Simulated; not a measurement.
# Cs2PtBr6, r2SCAN: a self-consistent calculation at fixed positions

Program: an electronic-structure code (development build), plane waves with its own PAW datasets. The cell is a known structure type with other elements put in, at an estimated volume. It was generated, and needn't be a real material.

## Input

Lengths are in Å, energies in eV and positions fractional. Keys for the starting density, mixing and convergence are left out.

```yaml
crystal:
  lattice:
    - [0.0, 5.119757, 5.119757]
    - [5.119757, 0.0, 5.119757]
    - [5.119757, 5.119757, 0.0]
  atoms:
    - { symbol: Cs, position: [0.25, 0.25, 0.25] }
    - { symbol: Cs, position: [0.75, 0.75, 0.75] }
    - { symbol: Pt, position: [0.0, 0.0, 0.0] }
    - { symbol: Br, position: [0.76, 0.24, 0.24] }
    - { symbol: Br, position: [0.24, 0.76, 0.24] }
    - { symbol: Br, position: [0.24, 0.76, 0.76] }
    - { symbol: Br, position: [0.76, 0.24, 0.76] }
    - { symbol: Br, position: [0.24, 0.24, 0.76] }
    - { symbol: Br, position: [0.76, 0.76, 0.24] }
kpoints:
  mp_grid: { grid: [3, 3, 3], shift: [0.0, 0.0, 0.0] }
magnetization:
  spin_polarized: false
scf:
  occupations: { method: fermi_dirac }
  lower_state_search: "off"
hamiltonian:
  pseudopotentials: { kind: paw }
  xc: r2scan
basis:
  ecutwfc: 500
```

## Result

- Free energy: -40676.5177 eV per cell, -4519.6131 eV per atom (its zero depends on the PAW datasets)
- Energy extrapolated to zero smearing: -40676.5175 eV per cell
- Valence electrons: 78
- k-points at the start of the run: 4
- Spin: not polarised

Electrons near each atom are the smooth valence density's integral over a sphere (radii in Å: Cs 1.40, Pt 1.40, Br 1.40). The spheres may overlap, only waves up to 11 Å⁻¹ are summed, and the values aren't ionic charges.

| Atom | Electrons |
|---|---|
| Cs 1 | 6.71 |
| Cs 2 | 6.71 |
| Pt 3 | 17.11 |
| Br 4 | 6.15 |
| Br 5 | 6.15 |
| Br 6 | 6.15 |
| Br 7 | 6.15 |
| Br 8 | 6.15 |
| Br 9 | 6.15 |

Long-wave Fourier components of the smooth valence density, as its integral over the cell times exp(-iG·r), in electrons:

| h k l | d, Å | Re | Im |
|---|---|---|---|
| 0 0 1 | 5.912 | 17.6 | 0.00 |
| 0 1 0 | 5.912 | 17.6 | 0.00 |
| 1 0 0 | 5.912 | 17.6 | 0.00 |
| 1 1 1 | 5.912 | 17.6 | 0.00 |
| 0 1 1 | 5.120 | 13.2 | 0.00 |
| 1 0 1 | 5.120 | 13.2 | 0.00 |
| 1 1 0 | 5.120 | 13.2 | 0.00 |
| 0 1 -1 | 3.620 | 12.9 | 0.00 |
| 1 0 -1 | 3.620 | 12.9 | 0.00 |
| 1 1 2 | 3.620 | 12.9 | 0.00 |
| 1 2 1 | 3.620 | 12.9 | 0.00 |
| 1 -1 0 | 3.620 | 12.9 | 0.00 |
| 2 1 1 | 3.620 | 12.9 | 0.00 |
| 0 1 2 | 3.087 | 10.7 | 0.00 |

This state isn't known to be the ground state.
